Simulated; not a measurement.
# O6La2, r2SCAN: a self-consistent calculation at fixed positions

Program: an electronic-structure code (development build), plane waves with its own PAW datasets. The cell is a known structure type with other elements put in, then strained and with its atoms displaced. It was generated, and needn't be a real material.

## Input

Lengths are in Å, energies in eV and positions fractional. Keys for the starting density, mixing and convergence are left out.

```yaml
crystal:
  lattice:
    - [0.00378, 4.549588, -0.007898]
    - [4.592023, 0.00378, -0.014685]
    - [2.314845, 2.285797, -5.319858]
  atoms:
    - { symbol: O, position: [0.494773, 0.511713, 0.991248] }
    - { symbol: O, position: [0.255249, 0.766888, 0.486976] }
    - { symbol: La, position: [0.014226, 0.989189, 0.997461] }
    - { symbol: La, position: [0.7506, 0.25729, 0.49699] }
    - { symbol: O, position: [0.243275, 0.222217, 0.540531] }
    - { symbol: O, position: [0.985411, 0.471693, 0.059413] }
    - { symbol: O, position: [0.506314, 0.034283, 0.932324] }
    - { symbol: O, position: [0.759048, 0.755653, 0.46575] }
kpoints:
  mp_grid: { grid: [4, 4, 4], shift: [0.5, 0.0, 0.0] }
magnetization:
  spin_polarized: false
scf:
  occupations: { method: gaussian, width: 0.0138 }
  lower_state_search: "off"
hamiltonian:
  pseudopotentials: { kind: paw }
  xc: r2scan
basis:
  ecutwfc: 500
```

## Result

- Free energy: -15934.7294 eV per cell, -1991.8412 eV per atom (its zero depends on the PAW datasets)
- Energy extrapolated to zero smearing: -15934.7290 eV per cell
- Valence electrons: 58
- k-points at the start of the run: 32
- Spin: not polarised

Electrons near each atom are the smooth valence density's integral over a sphere (radii in Å: O 0.95, La 1.40). The spheres may overlap, only waves up to 11 Å⁻¹ are summed, and the values aren't ionic charges.

| Atom | Electrons |
|---|---|
| O 1 | 5.18 |
| O 2 | 5.19 |
| La 3 | 8.44 |
| La 4 | 8.50 |
| O 5 | 5.58 |
| O 6 | 5.59 |
| O 7 | 5.62 |
| O 8 | 5.56 |

Long-wave Fourier components of the smooth valence density, as its integral over the cell times exp(-iG·r), in electrons:

| h k l | d, Å | Re | Im |
|---|---|---|---|
| 0 0 1 | 5.309 | -0.60 | 0.31 |
| 0 1 1 | 4.224 | 2.53 | 3.98 |
| 0 1 0 | 4.205 | 2.44 | -2.35 |
| 1 0 1 | 4.187 | 3.09 | -5.54 |
| 1 0 0 | 4.177 | 1.45 | 1.10 |
| 1 1 1 | 3.235 | 0.02 | 0.52 |
| 1 -1 0 | 3.229 | -0.06 | -1.91 |
| 0 1 2 | 2.812 | -3.89 | 5.34 |
| 1 0 2 | 2.798 | -2.99 | -6.64 |
| 0 1 -1 | 2.795 | -3.96 | -4.65 |
| 1 0 -1 | 2.789 | -2.49 | 3.90 |
| 1 1 2 | 2.771 | -0.08 | -0.24 |
| 1 -1 -1 | 2.761 | -1.34 | -0.04 |
| 1 -1 1 | 2.756 | -0.32 | 1.24 |

This state isn't known to be the ground state.
